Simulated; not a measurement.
# In2, r2SCAN: a self-consistent calculation at fixed positions

Program: an electronic-structure code (development build), plane waves with its own PAW datasets. The system is an isolated atom, molecule or cluster in a periodic box.

## Input

Lengths are in Å, energies in eV and positions fractional. Keys for the starting density, mixing and convergence are left out.

```yaml
crystal:
  lattice:
    - [9.590006, 0.0, 0.0]
    - [0.0, 13.432234, 0.0]
    - [0.0, 0.0, 13.419397]
  atoms:
    - { symbol: In, position: [0.726861, 0.533993, 0.925288] }
    - { symbol: In, position: [0.739753, 0.785355, 0.081093] }
kpoints:
  mp_grid: { grid: [1, 1, 1], shift: [0.0, 0.0, 0.0] }
magnetization:
  spin_polarized: false
scf:
  occupations: { method: fermi_dirac }
  lower_state_search: "off"
hamiltonian:
  pseudopotentials: { kind: paw }
  xc: r2scan
basis:
  ecutwfc: 500
```

## Result

- Free energy: -11219.4870 eV per cell, -5609.7435 eV per atom (its zero depends on the PAW datasets)
- Energy extrapolated to zero smearing: -11219.4010 eV per cell
- Valence electrons: 26
- k-points at the start of the run: 1
- Spin: not polarised

Electrons near each atom are the smooth valence density's integral over a sphere (radii in Å: In 1.40). The spheres may overlap, only waves up to 11 Å⁻¹ are summed, and the values aren't ionic charges.

| Atom | Electrons |
|---|---|
| In 1 | 11.22 |
| In 2 | 11.22 |

Long-wave Fourier components of the smooth valence density, as its integral over the cell times exp(-iG·r), in electrons:

| h k l | d, Å | Re | Im |
|---|---|---|---|
| 0 1 0 | 13.432 | -9.45 | 14.8 |
| 0 0 1 | 13.419 | 22.1 | -0.44 |
| 1 0 0 | 9.590 | -2.55 | 24.2 |
| 0 1 1 | 9.493 | -3.58 | 5.87 |
| 0 1 -1 | 9.493 | -12.9 | 19.3 |
| 1 1 0 | 7.805 | -12.4 | -9.87 |
| 1 -1 0 | 7.805 | 15.4 | -7.69 |
| 1 0 1 | 7.802 | -1.72 | 20.3 |
| 1 0 -1 | 7.802 | -2.65 | 21.1 |
| 1 1 1 | 6.747 | -4.45 | -3.40 |
| 1 1 -1 | 6.747 | -16.6 | -13.8 |
| 1 -1 1 | 6.747 | 19.6 | -10.3 |
| 1 -1 -1 | 6.747 | 6.66 | -3.15 |
| 0 2 0 | 6.716 | 0.08 | 0.18 |

This state isn't known to be the ground state.
